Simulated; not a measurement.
# TaS2, a composed functional: a self-consistent calculation at fixed positions

Program: an electronic-structure code (development build), plane waves with its own PAW datasets. The cell matches entry 9009134 of the Crystallography Open Database, at 0.993 times its volume per atom.

## Input

Lengths are in Å, energies in eV and positions fractional. Keys for the starting density, mixing and convergence are left out.

```yaml
crystal:
  lattice:
    - [1.65632288, 0.95627702, 6.08316507]
    - [-1.65632288, 0.95627702, 6.08316507]
    - [0.0, -1.91255403, 6.08316507]
  atoms:
    - { symbol: Ta, position: [0.0, 0.0, 0.0] }
    - { symbol: S, position: [0.25, 0.25, 0.25] }
    - { symbol: S, position: [0.75, 0.75, 0.75] }
kpoints:
  mp_grid: { grid: [6, 6, 6], shift: [0.0, 0.0, 0.0] }
magnetization:
  spin_polarized: false
scf:
  occupations: { method: fermi_dirac }
  lower_state_search: "off"
hamiltonian:
  pseudopotentials: { kind: paw }
  xc: { exchange: { slater: 0.5, rpbe: 0.5 }, correlation: pbesol }
basis:
  ecutwfc: 420
```

## Result

- Free energy: -11552.5350 eV per cell, -3850.8450 eV per atom (its zero depends on the PAW datasets)
- Energy extrapolated to zero smearing: -11552.5023 eV per cell
- Valence electrons: 25
- k-points at the start of the run: 32
- Spin: not polarised

Electrons near each atom are the smooth valence density's integral over a sphere (radii in Å: Ta 1.40, S 1.32). The spheres may overlap, only waves up to 11 Å⁻¹ are summed, and the values aren't ionic charges.

| Atom | Electrons |
|---|---|
| Ta 1 | 11.44 |
| S 2 | 5.49 |
| S 3 | 5.49 |

Long-wave Fourier components of the smooth valence density, as its integral over the cell times exp(-iG·r), in electrons:

| h k l | d, Å | Re | Im |
|---|---|---|---|
| 1 1 1 | 6.083 | 10.7 | 0.00 |
| 2 2 2 | 3.042 | 1.27 | 0.00 |
| 1 0 0 | 2.834 | 6.09 | 0.00 |
| 0 1 0 | 2.834 | 6.09 | 0.00 |
| 0 0 1 | 2.834 | 6.09 | 0.00 |
| 1 0 1 | 2.737 | 1.44 | 0.00 |
| 1 1 0 | 2.737 | 1.44 | 0.00 |
| 0 1 1 | 2.737 | 1.44 | 0.00 |
| 2 1 1 | 2.429 | 8.16 | 0.00 |
| 1 2 1 | 2.429 | 8.16 | 0.00 |
| 1 1 2 | 2.429 | 8.16 | 0.00 |
| 2 2 1 | 2.256 | 4.21 | 0.00 |
| 2 1 2 | 2.256 | 4.21 | 0.00 |
| 1 2 2 | 2.256 | 4.21 | 0.00 |

This state isn't known to be the ground state.
